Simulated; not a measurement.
# Ir4B4Y2, a composed functional: a self-consistent calculation at fixed positions

Program: an electronic-structure code (development build), plane waves with its own PAW datasets. The cell is strained, with displaced atoms. It was generated, and needn't be a real material.

## Input

Lengths are in Å, energies in eV and positions fractional. Keys for the starting density, mixing and convergence are left out.

```yaml
crystal:
  lattice:
    - [0.030719, 4.733861, 2.980481]
    - [-0.018915, -4.736648, 2.984962]
    - [5.531866, 0.030464, -2.971605]
  atoms:
    - { symbol: Ir, position: [0.744434, 0.495918, 0.996679] }
    - { symbol: Ir, position: [0.004816, 0.752172, 0.501825] }
    - { symbol: Ir, position: [0.250184, 0.496384, 0.0039] }
    - { symbol: Ir, position: [0.008401, 0.258955, 0.50004] }
    - { symbol: B, position: [0.687855, 0.79942, 0.251332] }
    - { symbol: B, position: [0.055434, 0.440607, 0.250468] }
    - { symbol: B, position: [0.311778, 0.198551, 0.755059] }
    - { symbol: B, position: [0.945856, 0.548534, 0.752421] }
    - { symbol: "Y", position: [0.38209, 0.125604, 0.247934] }
    - { symbol: "Y", position: [0.61977, 0.873678, 0.741559] }
kpoints:
  mp_grid: { grid: [4, 4, 3], shift: [0.0, 0.5, 0.5] }
magnetization:
  spin_polarized: false
scf:
  occupations: { method: gaussian, width: 0.0148 }
  lower_state_search: "off"
hamiltonian:
  pseudopotentials: { kind: paw }
  xc: { exchange: b88, correlation: lyp }
basis:
  ecutwfc: 420
```

## Result

- Free energy: -56198.2956 eV per cell, -5619.8296 eV per atom (its zero depends on the PAW datasets)
- Energy extrapolated to zero smearing: -56198.2951 eV per cell
- Valence electrons: 102
- k-points at the start of the run: 24
- Spin: not polarised

Electrons near each atom are the smooth valence density's integral over a sphere (radii in Å: Ir 1.40, B 1.15, Y 1.40). The spheres may overlap, only waves up to 11 Å⁻¹ are summed, and the values aren't ionic charges.

| Atom | Electrons |
|---|---|
| Ir 1 | 16.33 |
| Ir 2 | 16.28 |
| Ir 3 | 16.35 |
| Ir 4 | 16.31 |
| B 5 | 2.98 |
| B 6 | 3.07 |
| B 7 | 3.06 |
| B 8 | 3.03 |
| Y 9 | 8.76 |
| Y 10 | 8.77 |

Long-wave Fourier components of the smooth valence density, as its integral over the cell times exp(-iG·r), in electrons:

| h k l | d, Å | Re | Im |
|---|---|---|---|
| 0 0 1 | 5.537 | -0.27 | 0.11 |
| 1 -1 0 | 4.735 | -0.39 | 0.11 |
| 1 0 0 | 4.607 | 17.6 | -1.08 |
| 0 1 -1 | 4.598 | -18.1 | -1.10 |
| 0 1 0 | 4.591 | -19.4 | -0.74 |
| 1 0 -1 | 4.576 | -18.6 | 0.48 |
| 1 -1 1 | 3.618 | -6.59 | -0.50 |
| 1 -1 -1 | 3.580 | 7.81 | -0.50 |
| 1 0 1 | 2.992 | -26.1 | 0.70 |
| 0 1 -2 | 2.983 | -26.4 | 0.05 |
| 1 1 -1 | 2.983 | 0.58 | -0.05 |
| 0 1 1 | 2.977 | -25.4 | -0.80 |
| 1 0 -2 | 2.967 | 26.1 | -1.11 |
| 0 0 2 | 2.769 | 22.0 | -0.77 |

This state isn't known to be the ground state.
